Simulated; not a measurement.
# Rh6Pb6, PBE: a self-consistent calculation at fixed positions

Program: an electronic-structure code (development build), plane waves with its own PAW datasets. The cell is a slab in vacuum. It was generated, and needn't be a real material.

## Input

Lengths are in Å, energies in eV and positions fractional. Keys for the starting density, mixing and convergence are left out.

```yaml
crystal:
  lattice:
    - [5.627466, 0.0, 0.0]
    - [2.824012, 4.877156, 0.0]
    - [0.0, 0.0, 20.116779]
  atoms:
    - { symbol: Rh, position: [0.500376, 0.520504, 0.162156] }
    - { symbol: Rh, position: [0.505463, 0.529192, 0.386393] }
    - { symbol: Rh, position: [0.507188, 0.008065, 0.16585] }
    - { symbol: Rh, position: [0.502797, 0.01943, 0.384627] }
    - { symbol: Rh, position: [0.00755, 0.506461, 0.167735] }
    - { symbol: Rh, position: [0.008709, 0.517059, 0.385262] }
    - { symbol: Pb, position: [0.324172, 0.347901, 0.0519] }
    - { symbol: Pb, position: [0.331308, 0.352498, 0.276143] }
    - { symbol: Pb, position: [0.676569, 0.673609, 0.054879] }
    - { symbol: Pb, position: [0.660663, 0.679904, 0.272315] }
    - { symbol: Pb, position: [0.012628, 0.006606, 0.167455] }
    - { symbol: Pb, position: [0.007679, 0.008471, 0.38173] }
kpoints:
  mp_grid: { grid: [4, 4, 1], shift: [0.0, 0.0, 0.0] }
magnetization:
  spin_polarized: false
scf:
  occupations: { method: fermi_dirac }
  lower_state_search: "off"
hamiltonian:
  pseudopotentials: { kind: paw }
  xc: pbe
basis:
  ecutwfc: 420
```

## Result

- Free energy: -109853.2999 eV per cell, -9154.4417 eV per atom (its zero depends on the PAW datasets)
- Energy extrapolated to zero smearing: -109853.0953 eV per cell
- Valence electrons: 186
- k-points at the start of the run: 10
- Spin: not polarised

Electrons near each atom are the smooth valence density's integral over a sphere (radii in Å: Rh 1.40, Pb 1.40). The spheres may overlap, only waves up to 11 Å⁻¹ are summed, and the values aren't ionic charges.

| Atom | Electrons |
|---|---|
| Rh 1 | 16.40 |
| Rh 2 | 16.17 |
| Rh 3 | 16.39 |
| Rh 4 | 16.17 |
| Rh 5 | 16.41 |
| Rh 6 | 16.17 |
| Pb 7 | 12.05 |
| Pb 8 | 12.21 |
| Pb 9 | 12.09 |
| Pb 10 | 12.22 |
| Pb 11 | 12.08 |
| Pb 12 | 12.09 |

Long-wave Fourier components of the smooth valence density, as its integral over the cell times exp(-iG·r), in electrons:

| h k l | d, Å | Re | Im |
|---|---|---|---|
| 0 0 1 | 20.117 | 6.15 | -134 |
| 0 0 2 | 10.058 | -27.2 | -0.97 |
| 0 0 3 | 6.706 | -1.66 | -47.8 |
| 0 0 4 | 5.029 | -57.5 | 25.2 |
| 1 1 0 | 4.879 | -28.7 | 1.16 |
| 0 1 0 | 4.877 | -28.9 | 4.93 |
| 1 0 0 | 4.870 | -27.6 | -1.65 |
| 1 1 1 | 4.741 | -7.35 | 19.2 |
| 1 1 -1 | 4.741 | -8.30 | -19.1 |
| 0 1 1 | 4.740 | -4.19 | 19.0 |
| 0 1 -1 | 4.740 | -11.6 | -19.0 |
| 1 0 1 | 4.733 | -7.93 | 18.9 |
| 1 0 -1 | 4.733 | -5.61 | -18.4 |
| 1 1 2 | 4.390 | 1.50 | 3.49 |

This state isn't known to be the ground state.
